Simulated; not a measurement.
# VO2Li, r2SCAN: a self-consistent calculation at fixed positions

Program: an electronic-structure code (development build), plane waves with its own PAW datasets. The cell is a slab in vacuum. It was generated, and needn't be a real material.

## Input

Lengths are in Å, energies in eV and positions fractional. Keys for the starting density, mixing and convergence are left out.

```yaml
crystal:
  lattice:
    - [4.918194, 0.0, 0.0]
    - [-0.952065, 5.175379, 0.0]
    - [0.0, 0.0, 18.22979291]
  atoms:
    - { symbol: V, position: [0.646654, 0.457385, 0.49236868] }
    - { symbol: O, position: [0.035568, 0.691052, 0.50640855] }
    - { symbol: O, position: [0.325427, 0.254519, 0.4662697] }
    - { symbol: Li, position: [0.420056, 0.953369, 0.5337303] }
kpoints:
  mp_grid: { grid: [4, 4, 1], shift: [0.5, 0.0, 0.0] }
magnetization:
  spin_polarized: true
scf:
  occupations: { method: fermi_dirac }
hamiltonian:
  pseudopotentials: { kind: paw }
  xc: r2scan
efield:
  axis: 3
  dipole_correction: true
basis:
  ecutwfc: 500
```

## Result

- Free energy: -4256.1040 eV per cell, -1064.0260 eV per atom (its zero depends on the PAW datasets)
- Energy extrapolated to zero smearing: -4256.0881 eV per cell
- Valence electrons: 28
- k-points at the start of the run: 8
- Spin: collinear
- Total spin moment of the cell: about 2.0 μB

Electrons near each atom are the smooth valence density's integral over a sphere (radii in Å: V 1.40, O 0.95, Li 1.40). The spheres may overlap, only waves up to 11 Å⁻¹ are summed, and the values aren't ionic charges. The spin moments are the program's own, from other spheres that don't overlap.

| Atom | Electrons | Spin moment, μB |
|---|---|---|
| V 1 | 12.12 | 1.54 |
| O 2 | 5.44 | -0.42 |
| O 3 | 5.55 | -0.28 |
| Li 4 | 2.52 | 0.01 |

Long-wave Fourier components of the smooth valence density, as its integral over the cell times exp(-iG·r), in electrons:

| h k l | d, Å | Re | Im |
|---|---|---|---|
| 0 0 1 | 18.230 | -27.4 | -1.10 |
| 0 0 2 | 9.115 | 25.8 | 2.09 |
| 0 0 3 | 6.077 | -23.4 | -2.90 |
| 0 1 0 | 5.175 | -10.3 | -2.54 |
| 0 1 1 | 4.979 | 8.62 | 3.20 |
| 0 1 -1 | 4.979 | 11.9 | 1.61 |
| 1 0 0 | 4.837 | -5.09 | 0.90 |
| 1 0 1 | 4.675 | 4.50 | -0.28 |
| 1 0 -1 | 4.675 | 5.40 | -1.73 |
| 0 0 4 | 4.557 | 20.5 | 3.45 |
| 0 1 2 | 4.500 | -6.87 | -3.56 |
| 0 1 -2 | 4.500 | -13.1 | -0.47 |
| 1 0 2 | 4.273 | -3.75 | -0.05 |
| 1 0 -2 | 4.273 | -5.37 | 2.70 |

This state isn't known to be the ground state.
